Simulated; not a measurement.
# Sr2H2Cr2, r2SCAN0: a self-consistent calculation at fixed positions

Program: an electronic-structure code (development build), plane waves with its own PAW datasets. The cell is a known structure type with other elements put in, at an estimated volume. It was generated, and needn't be a real material.

## Input

Lengths are in Å, energies in eV and positions fractional. Keys for the starting density, mixing and convergence are left out.

```yaml
crystal:
  lattice:
    - [3.832514, 0.0, 0.0]
    - [0.0, 3.832514, 0.0]
    - [0.0, 0.0, 6.567707]
  atoms:
    - { symbol: Sr, position: [0.0, 0.5, 0.155] }
    - { symbol: Sr, position: [0.5, 0.0, 0.845] }
    - { symbol: H, position: [0.0, 0.0, 0.0] }
    - { symbol: H, position: [0.5, 0.5, 0.0] }
    - { symbol: Cr, position: [0.0, 0.5, 0.68], spin: 3.0 }
    - { symbol: Cr, position: [0.5, 0.0, 0.32], spin: -3.0 }
kpoints:
  mp_grid: { grid: [5, 5, 3], shift: [0, 0, 0] }
magnetization:
  spin_polarized: true
scf:
  occupations: { method: fermi_dirac }
hamiltonian:
  pseudopotentials: { kind: paw }
  xc: r2scan0
basis:
  ecutwfc: 500
```

## Result

- Free energy: -13900.3975 eV per cell, -2316.7329 eV per atom (its zero depends on the PAW datasets)
- Energy extrapolated to zero smearing: -13900.3967 eV per cell
- Valence electrons: 50
- k-points at the start of the run: 12
- Spin: collinear
- Total spin moment of the cell: about 0.0 μB

Electrons near each atom are the smooth valence density's integral over a sphere (radii in Å: Sr 1.40, H 0.66, Cr 1.40). The spheres may overlap, only waves up to 11 Å⁻¹ are summed, and the values aren't ionic charges. The spin moments are the program's own, from other spheres that don't overlap.

| Atom | Electrons | Spin moment, μB |
|---|---|---|
| Sr 1 | 8.38 | -0.04 |
| Sr 2 | 8.38 | 0.04 |
| H 3 | 0.75 | 0.00 |
| H 4 | 0.75 | 0.00 |
| Cr 5 | 13.06 | 4.40 |
| Cr 6 | 13.06 | -4.40 |

Long-wave Fourier components of the smooth valence density, as its integral over the cell times exp(-iG·r), in electrons:

| h k l | d, Å | Re | Im |
|---|---|---|---|
| 0 0 1 | 6.568 | 0.37 | 0.00 |
| 0 1 1 | 3.310 | 0.00 | -9.61 |
| 0 1 -1 | 3.310 | 0.00 | 9.61 |
| 1 0 1 | 3.310 | 0.00 | 9.61 |
| 1 0 -1 | 3.310 | 0.00 | -9.61 |
| 0 0 2 | 3.284 | -14.8 | 0.00 |
| 1 1 0 | 2.710 | -24.3 | 0.00 |
| 1 -1 0 | 2.710 | -24.3 | 0.00 |
| 1 1 1 | 2.505 | 4.35 | 0.00 |
| 1 1 -1 | 2.505 | 4.35 | 0.00 |
| 1 -1 1 | 2.505 | 4.35 | 0.00 |
| 1 -1 -1 | 2.505 | 4.35 | 0.00 |
| 0 1 2 | 2.494 | 0.00 | 19.4 |
| 0 1 -2 | 2.494 | 0.00 | -19.4 |

This state isn't known to be the ground state.
